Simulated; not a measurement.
# Y2S2Ge2, PBE0: a self-consistent calculation at fixed positions

Program: an electronic-structure code (development build), plane waves with its own PAW datasets. The cell is a known structure type with other elements put in, at an estimated volume. It was generated, and needn't be a real material.

## Input

Lengths are in Å, energies in eV and positions fractional. Keys for the starting density, mixing and convergence are left out.

```yaml
crystal:
  lattice:
    - [0.0, 3.923108, 0.0]
    - [3.923108, 0.0, 0.0]
    - [1.961554, 1.961554, -8.464666]
  atoms:
    - { symbol: "Y", position: [0.1344, 0.1344, 0.7312] }
    - { symbol: "Y", position: [0.8656, 0.8656, 0.2688] }
    - { symbol: S, position: [0.3135, 0.3135, 0.373] }
    - { symbol: S, position: [0.6865, 0.6865, 0.627] }
    - { symbol: Ge, position: [0.5, 0.0, 0.0] }
    - { symbol: Ge, position: [0.0, 0.5, 0.0] }
kpoints:
  mp_grid: { grid: [3, 3, 1], shift: [0, 0, 0] }
magnetization:
  spin_polarized: false
scf:
  occupations: { method: fermi_dirac, width: 0.0697 }
hamiltonian:
  pseudopotentials: { kind: paw }
  xc: pbe0
basis:
  ecutwfc: 420
```

## Result

The hybrid ran on the mesh above. Its free energy and density were then corrected to a 5×5×2 mesh, by adding the change that a PBE run showed between the two meshes.

- Free energy: -18106.4115 eV per cell, -3017.7353 eV per atom (its zero depends on the PAW datasets)
- Valence electrons: 62
- k-points at the start of the run: 4
- Spin: not polarised

Electrons near each atom are the smooth valence density's integral over a sphere (radii in Å: Y 1.40, S 1.32, Ge 1.40). The spheres may overlap, only waves up to 11 Å⁻¹ are summed, and the values aren't ionic charges.

| Atom | Electrons |
|---|---|
| Y 1 | 8.78 |
| Y 2 | 8.78 |
| S 3 | 5.32 |
| S 4 | 5.32 |
| Ge 5 | 12.90 |
| Ge 6 | 12.90 |

Long-wave Fourier components of the smooth valence density, as its integral over the cell times exp(-iG·r), in electrons:

| h k l | d, Å | Re | Im |
|---|---|---|---|
| 0 0 1 | 8.465 | 16.5 | 0.00 |
| 0 0 2 | 4.232 | 8.58 | 0.00 |
| 0 1 0 | 3.822 | 5.85 | 0.00 |
| 0 1 1 | 3.822 | 5.85 | 0.00 |
| 1 0 0 | 3.822 | 5.85 | 0.00 |
| 1 0 1 | 3.822 | 5.85 | 0.00 |
| 0 1 2 | 3.221 | -3.57 | 0.00 |
| 0 1 -1 | 3.221 | -3.56 | 0.00 |
| 1 0 2 | 3.221 | -3.57 | 0.00 |
| 1 0 -1 | 3.221 | -3.56 | 0.00 |
| 0 0 3 | 2.822 | 25.2 | 0.00 |
| 1 1 1 | 2.774 | -4.42 | 0.00 |
| 1 -1 0 | 2.774 | -4.43 | 0.00 |
| 1 1 0 | 2.636 | -21.7 | 0.00 |

This state isn't known to be the ground state.
